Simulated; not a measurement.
# Be17O18, r2SCAN: a self-consistent calculation at fixed positions

Program: an electronic-structure code (development build), plane waves with its own PAW datasets. The cell is a crystal's, with a point defect. It was generated, and needn't be a real material.

## Input

Lengths are in Å, energies in eV and positions fractional. Keys for the starting density, mixing and convergence are left out.

```yaml
crystal:
  lattice:
    - [8.09588557, 0.0, 0.0]
    - [-4.04794278, 7.01124257, 0.0]
    - [0.0, 0.0, 4.35828506]
  atoms:
    - { symbol: Be, position: [0.111111111, 0.222222222, 0.0] }
    - { symbol: Be, position: [0.111111111, 0.555555556, 0.0] }
    - { symbol: Be, position: [0.444444444, 0.888888889, 0.0] }
    - { symbol: Be, position: [0.444444444, 0.222222222, 0.0] }
    - { symbol: Be, position: [0.444444444, 0.555555556, 0.0] }
    - { symbol: Be, position: [0.777777778, 0.888888889, 0.0] }
    - { symbol: Be, position: [0.777777778, 0.222222222, 0.0] }
    - { symbol: Be, position: [0.777777778, 0.555555556, 0.0] }
    - { symbol: Be, position: [0.222222222, 0.777777778, 0.5] }
    - { symbol: Be, position: [0.222222222, 0.111111111, 0.5] }
    - { symbol: Be, position: [0.222222222, 0.444444444, 0.5] }
    - { symbol: Be, position: [0.555555556, 0.777777778, 0.5] }
    - { symbol: Be, position: [0.555555556, 0.111111111, 0.5] }
    - { symbol: Be, position: [0.555555556, 0.444444444, 0.5] }
    - { symbol: Be, position: [0.888888889, 0.777777778, 0.5] }
    - { symbol: Be, position: [0.888888889, 0.111111111, 0.5] }
    - { symbol: Be, position: [0.888888889, 0.444444444, 0.5] }
    - { symbol: O, position: [0.111111111, 0.888888889, 0.379], spin: 0.25 }
    - { symbol: O, position: [0.111111111, 0.222222222, 0.379] }
    - { symbol: O, position: [0.111111111, 0.555555556, 0.379] }
    - { symbol: O, position: [0.444444444, 0.888888889, 0.379] }
    - { symbol: O, position: [0.444444444, 0.222222222, 0.379] }
    - { symbol: O, position: [0.444444444, 0.555555556, 0.379] }
    - { symbol: O, position: [0.777777778, 0.888888889, 0.379] }
    - { symbol: O, position: [0.777777778, 0.222222222, 0.379] }
    - { symbol: O, position: [0.777777778, 0.555555556, 0.379] }
    - { symbol: O, position: [0.222222222, 0.777777778, 0.879], spin: 0.25 }
    - { symbol: O, position: [0.222222222, 0.111111111, 0.879], spin: 0.25 }
    - { symbol: O, position: [0.222222222, 0.444444444, 0.879] }
    - { symbol: O, position: [0.555555556, 0.777777778, 0.879] }
    - { symbol: O, position: [0.555555556, 0.111111111, 0.879] }
    - { symbol: O, position: [0.555555556, 0.444444444, 0.879] }
    - { symbol: O, position: [0.888888889, 0.777777778, 0.879], spin: 0.25 }
    - { symbol: O, position: [0.888888889, 0.111111111, 0.879] }
    - { symbol: O, position: [0.888888889, 0.444444444, 0.879] }
kpoints:
  mp_grid: { grid: [3, 3, 4], shift: [0.0, 0.0, 0.5] }
magnetization:
  spin_polarized: true
scf:
  occupations: { method: fermi_dirac, width: 0.0299 }
hamiltonian:
  pseudopotentials: { kind: paw }
  xc: r2scan
basis:
  ecutwfc: 500
total_charge: -1
```

## Result

- Free energy: -11865.4697 eV per cell, -339.0134 eV per atom (its zero depends on the PAW datasets)
- Energy extrapolated to zero smearing: -11865.4594 eV per cell
- Valence electrons: 143
- k-points at the start of the run: 8
- Spin: collinear
- Total spin moment of the cell: about 1.0 μB

Electrons near each atom are the smooth valence density's integral over a sphere (radii in Å: Be 1.31, O 0.95). The spheres may overlap, only waves up to 11 Å⁻¹ are summed, and the values aren't ionic charges. The spin moments are the program's own, from other spheres that don't overlap.

| Atom | Electrons | Spin moment, μB |
|---|---|---|
| Be 1 | 4.47 | 0.00 |
| Be 2 | 4.47 | 0.00 |
| Be 3 | 4.47 | 0.00 |
| Be 4 | 4.47 | 0.00 |
| Be 5 | 4.46 | 0.00 |
| Be 6 | 4.47 | 0.00 |
| Be 7 | 4.49 | 0.00 |
| Be 8 | 4.47 | 0.00 |
| Be 9 | 4.43 | 0.00 |
| Be 10 | 4.43 | 0.00 |
| Be 11 | 4.47 | 0.00 |
| Be 12 | 4.47 | 0.00 |
| Be 13 | 4.46 | 0.00 |
| Be 14 | 4.47 | 0.00 |
| Be 15 | 4.43 | 0.00 |
| Be 16 | 4.46 | 0.00 |
| Be 17 | 4.46 | 0.00 |
| O 18 | 5.74 | 0.41 |
| O 19 | 5.99 | 0.00 |
| O 20 | 5.99 | 0.00 |
| O 21 | 5.99 | 0.00 |
| O 22 | 5.99 | 0.00 |
| O 23 | 5.99 | 0.00 |
| O 24 | 5.99 | 0.00 |
| O 25 | 5.99 | 0.00 |
| O 26 | 5.99 | 0.00 |
| O 27 | 5.85 | 0.12 |
| O 28 | 5.85 | 0.12 |
| O 29 | 5.99 | 0.01 |
| O 30 | 5.99 | 0.01 |
| O 31 | 5.99 | 0.00 |
| O 32 | 5.99 | 0.01 |
| O 33 | 5.85 | 0.12 |
| O 34 | 5.99 | 0.00 |
| O 35 | 5.99 | 0.00 |

Long-wave Fourier components of the smooth valence density, as its integral over the cell times exp(-iG·r), in electrons:

| h k l | d, Å | Re | Im |
|---|---|---|---|
| 1 0 0 | 7.011 | -1.07 | 0.87 |
| 0 1 0 | 7.011 | -1.07 | -0.87 |
| 1 -1 0 | 7.011 | -0.22 | 1.36 |
| 0 0 1 | 4.358 | -0.76 | 0.20 |
| 2 -1 0 | 4.048 | 0.48 | 0.84 |
| 1 1 0 | 4.048 | -0.97 | 0.00 |
| 1 -2 0 | 4.048 | 0.48 | 0.84 |
| 1 0 1 | 3.701 | -0.43 | 0.47 |
| 1 0 -1 | 3.701 | -0.59 | 0.35 |
| 1 -1 1 | 3.701 | -0.01 | 0.68 |
| 1 -1 -1 | 3.701 | -0.19 | 0.61 |
| 0 1 1 | 3.701 | -0.59 | -0.35 |
| 0 1 -1 | 3.701 | -0.43 | -0.47 |
| 2 0 0 | 3.506 | -0.25 | 0.76 |

This state isn't known to be the ground state.
